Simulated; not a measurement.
# La6SbSiO6, BLYP: a self-consistent calculation at fixed positions

Program: an electronic-structure code (development build), plane waves with its own PAW datasets. The cell is a crystal's, with a point defect. It was generated, and needn't be a real material.

## Input

Lengths are in Å, energies in eV and positions fractional. Keys for the starting density, mixing and convergence are left out.

```yaml
crystal:
  lattice:
    - [-0.049137, 4.111332, 0.004017]
    - [6.781923, -2.138594, -0.050207]
    - [-0.952765, 2.057372, -10.763481]
  atoms:
    - { symbol: La, position: [0.603102, 0.800254, 0.558686] }
    - { symbol: La, position: [0.371568, 0.202272, 0.442192] }
    - { symbol: La, position: [0.627015, 0.348443, 0.103703] }
    - { symbol: La, position: [0.379781, 0.644592, 0.899088] }
    - { symbol: La, position: [0.162606, 0.106342, 0.795551] }
    - { symbol: La, position: [0.8394, 0.892687, 0.207164] }
    - { symbol: Sb, position: [0.132554, 0.564724, 0.321866] }
    - { symbol: Si, position: [0.877601, 0.442297, 0.689889] }
    - { symbol: O, position: [0.194998, 0.967106, 0.587502] }
    - { symbol: O, position: [0.811771, 0.03294, 0.409747] }
    - { symbol: O, position: [0.428542, 0.073685, 0.206015] }
    - { symbol: O, position: [0.56492, 0.929719, 0.804836] }
    - { symbol: O, position: [0.170253, 0.317948, 0.985413] }
    - { symbol: O, position: [0.841458, 0.690588, 0.013351] }
kpoints:
  mp_grid: { grid: [5, 3, 2], shift: [0.0, 0.0, 0.0] }
magnetization:
  spin_polarized: false
scf:
  occupations: { method: fermi_dirac, width: 0.0142 }
  lower_state_search: "off"
hamiltonian:
  pseudopotentials: { kind: paw }
  xc: blyp
total_charge: -1
basis:
  ecutwfc: 420
```

## Result

- Free energy: -48182.7924 eV per cell, -3441.6280 eV per atom (its zero depends on the PAW datasets)
- Energy extrapolated to zero smearing: -48182.7898 eV per cell
- Valence electrons: 122
- k-points at the start of the run: 16
- Spin: not polarised

Electrons near each atom are the smooth valence density's integral over a sphere (radii in Å: La 1.40, Sb 1.40, Si 1.40, O 0.95). The spheres may overlap, only waves up to 11 Å⁻¹ are summed, and the values aren't ionic charges.

| Atom | Electrons |
|---|---|
| La 1 | 8.31 |
| La 2 | 8.31 |
| La 3 | 8.36 |
| La 4 | 8.37 |
| La 5 | 8.33 |
| La 6 | 8.37 |
| Sb 7 | 13.35 |
| Si 8 | 3.15 |
| O 9 | 5.77 |
| O 10 | 5.77 |
| O 11 | 5.74 |
| O 12 | 5.72 |
| O 13 | 5.71 |
| O 14 | 5.70 |

Long-wave Fourier components of the smooth valence density, as its integral over the cell times exp(-iG·r), in electrons:

| h k l | d, Å | Re | Im |
|---|---|---|---|
| 0 0 1 | 10.772 | 0.46 | -9.67 |
| 0 1 0 | 6.735 | 9.97 | 3.92 |
| 0 1 -1 | 5.924 | -10.5 | -9.47 |
| 0 1 1 | 5.519 | -16.0 | 6.04 |
| 0 0 2 | 5.386 | -0.65 | 8.78 |
| 0 1 -2 | 4.378 | -6.39 | 4.49 |
| 0 1 2 | 4.053 | -7.40 | -7.90 |
| 1 -1 1 | 3.908 | 0.10 | 5.00 |
| 1 -1 0 | 3.878 | 3.38 | 3.75 |
| 1 0 0 | 3.859 | -2.30 | -7.58 |
| 1 0 1 | 3.826 | 3.33 | -2.04 |
| 0 0 3 | 3.591 | -2.00 | 2.82 |
| 1 -1 2 | 3.499 | -7.16 | -6.73 |
| 1 0 -1 | 3.466 | -5.51 | 8.80 |

This state isn't known to be the ground state.
